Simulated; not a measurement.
# Cl9Mn3Cs3, a composed functional: a self-consistent calculation at fixed positions

Program: an electronic-structure code (development build), plane waves with its own PAW datasets. The cell is strained, with displaced atoms. It was generated, and needn't be a real material.

## Input

Lengths are in Å, energies in eV and positions fractional. Keys for the starting density, mixing and convergence are left out.

```yaml
crystal:
  lattice:
    - [3.529404, 6.162645, 0.100294]
    - [-3.535533, 6.166184, 0.035309]
    - [0.083698, -4.011236, 8.787557]
  atoms:
    - { symbol: Cl, position: [0.024697, 0.988898, 0.50024] }
    - { symbol: Cl, position: [0.494661, 0.989693, 0.499829] }
    - { symbol: Cl, position: [0.02093, 0.499049, 0.50724] }
    - { symbol: Cl, position: [0.222628, 0.21535, 0.165166] }
    - { symbol: Cl, position: [0.736281, 0.225705, 0.182589] }
    - { symbol: Cl, position: [0.214178, 0.725795, 0.172496] }
    - { symbol: Mn, position: [0.116645, 0.112786, 0.341073] }
    - { symbol: Mn, position: [0.017912, 0.995896, 0.993093] }
    - { symbol: Cs, position: [0.700029, 0.760883, 0.173486] }
    - { symbol: Cl, position: [0.779085, 0.799948, 0.812448] }
    - { symbol: Cl, position: [0.261478, 0.778375, 0.824493] }
    - { symbol: Cl, position: [0.775792, 0.258057, 0.824562] }
    - { symbol: Cs, position: [0.489753, 0.489015, 0.48096] }
    - { symbol: Mn, position: [0.875529, 0.88997, 0.659383] }
    - { symbol: Cs, position: [0.284501, 0.266451, 0.847603] }
kpoints:
  mp_grid: { grid: [3, 3, 2], shift: [0.0, 0.5, 0.5] }
magnetization:
  spin_polarized: false
scf:
  occupations: { method: fermi_dirac }
  lower_state_search: "off"
hamiltonian:
  pseudopotentials: { kind: paw }
  xc:
    exchange: { pbe: { weight: 1.0, kappa: 1.181, mu: 0.1448 } }
    correlation: { pbe: { weight: 1.0, beta: 0.0768 } }
basis:
  ecutwfc: 420
```

## Result

- Free energy: -37983.7620 eV per cell, -2532.2508 eV per atom (its zero depends on the PAW datasets)
- Energy extrapolated to zero smearing: -37983.4166 eV per cell
- Valence electrons: 135
- k-points at the start of the run: 9
- Spin: not polarised

Electrons near each atom are the smooth valence density's integral over a sphere (radii in Å: Cl 1.28, Mn 1.40, Cs 1.40). The spheres may overlap, only waves up to 11 Å⁻¹ are summed, and the values aren't ionic charges.

| Atom | Electrons |
|---|---|
| Cl 1 | 6.23 |
| Cl 2 | 6.22 |
| Cl 3 | 6.21 |
| Cl 4 | 6.21 |
| Cl 5 | 6.19 |
| Cl 6 | 6.19 |
| Mn 7 | 14.20 |
| Mn 8 | 14.22 |
| Cs 9 | 6.70 |
| Cl 10 | 6.27 |
| Cl 11 | 6.23 |
| Cl 12 | 6.21 |
| Cs 13 | 6.70 |
| Mn 14 | 14.38 |
| Cs 15 | 6.70 |

Long-wave Fourier components of the smooth valence density, as its integral over the cell times exp(-iG·r), in electrons:

| h k l | d, Å | Re | Im |
|---|---|---|---|
| 0 0 1 | 8.830 | -2.99 | -0.21 |
| 1 0 0 | 6.004 | 32.1 | -3.49 |
| 1 1 -1 | 5.974 | 34.3 | -0.71 |
| 0 1 0 | 5.968 | 36.9 | 0.24 |
| 1 1 0 | 5.636 | 16.4 | 1.27 |
| 0 1 -1 | 5.575 | 17.8 | -2.54 |
| 1 0 -1 | 5.503 | 17.8 | -3.00 |
| 1 0 1 | 4.559 | -11.6 | 0.34 |
| 0 1 1 | 4.488 | -9.87 | 0.49 |
| 1 1 -2 | 4.463 | -11.3 | -5.82 |
| 0 0 2 | 4.415 | -0.75 | 1.79 |
| 1 1 1 | 4.062 | -11.1 | -0.93 |
| 0 1 -2 | 4.019 | -12.9 | -1.15 |
| 1 0 -2 | 3.955 | -10.9 | -5.71 |

This state isn't known to be the ground state.
